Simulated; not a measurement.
# Na2As4Pt2K4, a composed functional: a self-consistent calculation at fixed positions

Program: an electronic-structure code (development build), plane waves with its own PAW datasets. The cell is a known structure type with other elements put in, at an estimated volume, with no exact symmetry. It was generated, and needn't be a real material.

## Input

Lengths are in Å, energies in eV and positions fractional. Keys for the starting density, mixing and convergence are left out.

```yaml
crystal:
  lattice:
    - [-0.00222628, 0.00621437, 6.94595637]
    - [6.88913049, 0.01852369, -0.00222224]
    - [3.46659128, 7.73815095, -3.46708613]
  atoms:
    - { symbol: Na, position: [0.243294, 0.999403, 0.991785] }
    - { symbol: Na, position: [0.756607, 0.979331, 0.022751] }
    - { symbol: As, position: [0.601009, 0.614191, 0.204178] }
    - { symbol: As, position: [0.393838, 0.392083, 0.802391] }
    - { symbol: As, position: [0.909462, 0.841553, 0.786016] }
    - { symbol: As, position: [0.075256, 0.168174, 0.200925] }
    - { symbol: Pt, position: [0.753955, 0.471972, 0.000866] }
    - { symbol: Pt, position: [0.229229, 0.502191, 0.990339] }
    - { symbol: K, position: [0.83853, 0.414319, 0.641262] }
    - { symbol: K, position: [0.18984, 0.585017, 0.356932] }
    - { symbol: K, position: [0.648253, 0.066643, 0.359152] }
    - { symbol: K, position: [0.304632, 0.951244, 0.632782] }
kpoints:
  mp_grid: { grid: [3, 3, 3], shift: [0.0, 0.5, 0.5] }
magnetization:
  spin_polarized: false
scf:
  occupations: { method: cold, width: 0.0689 }
  lower_state_search: "off"
hamiltonian:
  pseudopotentials: { kind: paw }
  xc: { exchange: r2scan, correlation: pbe }
basis:
  ecutwfc: 500
```

## Result

- Free energy: -53676.2398 eV per cell, -4473.0200 eV per atom (its zero depends on the PAW datasets)
- Energy extrapolated to zero smearing: -53676.2400 eV per cell
- Valence electrons: 150
- k-points at the start of the run: 14
- Spin: not polarised

Electrons near each atom are the smooth valence density's integral over a sphere (radii in Å: Na 1.40, As 1.40, Pt 1.40, K 1.40). The spheres may overlap, only waves up to 11 Å⁻¹ are summed, and the values aren't ionic charges.

| Atom | Electrons |
|---|---|
| Na 1 | 8.29 |
| Na 2 | 8.29 |
| As 3 | 13.85 |
| As 4 | 13.90 |
| As 5 | 13.87 |
| As 6 | 13.93 |
| Pt 7 | 16.66 |
| Pt 8 | 16.65 |
| K 9 | 7.83 |
| K 10 | 7.82 |
| K 11 | 7.83 |
| K 12 | 7.82 |

Long-wave Fourier components of the smooth valence density, as its integral over the cell times exp(-iG·r), in electrons:

| h k l | d, Å | Re | Im |
|---|---|---|---|
| 0 0 1 | 7.732 | 45.7 | -0.05 |
| 1 0 0 | 6.340 | 4.87 | -0.67 |
| 1 0 -1 | 6.332 | -1.65 | -2.04 |
| 0 1 1 | 6.306 | -23.0 | -3.16 |
| 0 1 0 | 6.280 | -21.1 | -2.28 |
| 1 -1 -1 | 4.893 | -1.97 | 0.24 |
| 1 1 0 | 4.890 | 5.67 | -0.23 |
| 1 0 1 | 4.143 | 6.95 | 2.77 |
| 1 1 1 | 4.142 | -23.3 | -0.43 |
| 1 -1 -2 | 4.139 | -30.1 | -0.68 |
| 0 1 2 | 4.138 | -10.3 | -6.73 |
| 1 0 -2 | 4.136 | -6.96 | 2.95 |
| 1 -1 0 | 4.130 | 22.0 | 1.58 |
| 1 1 -1 | 4.123 | 28.1 | 0.22 |

This state isn't known to be the ground state.
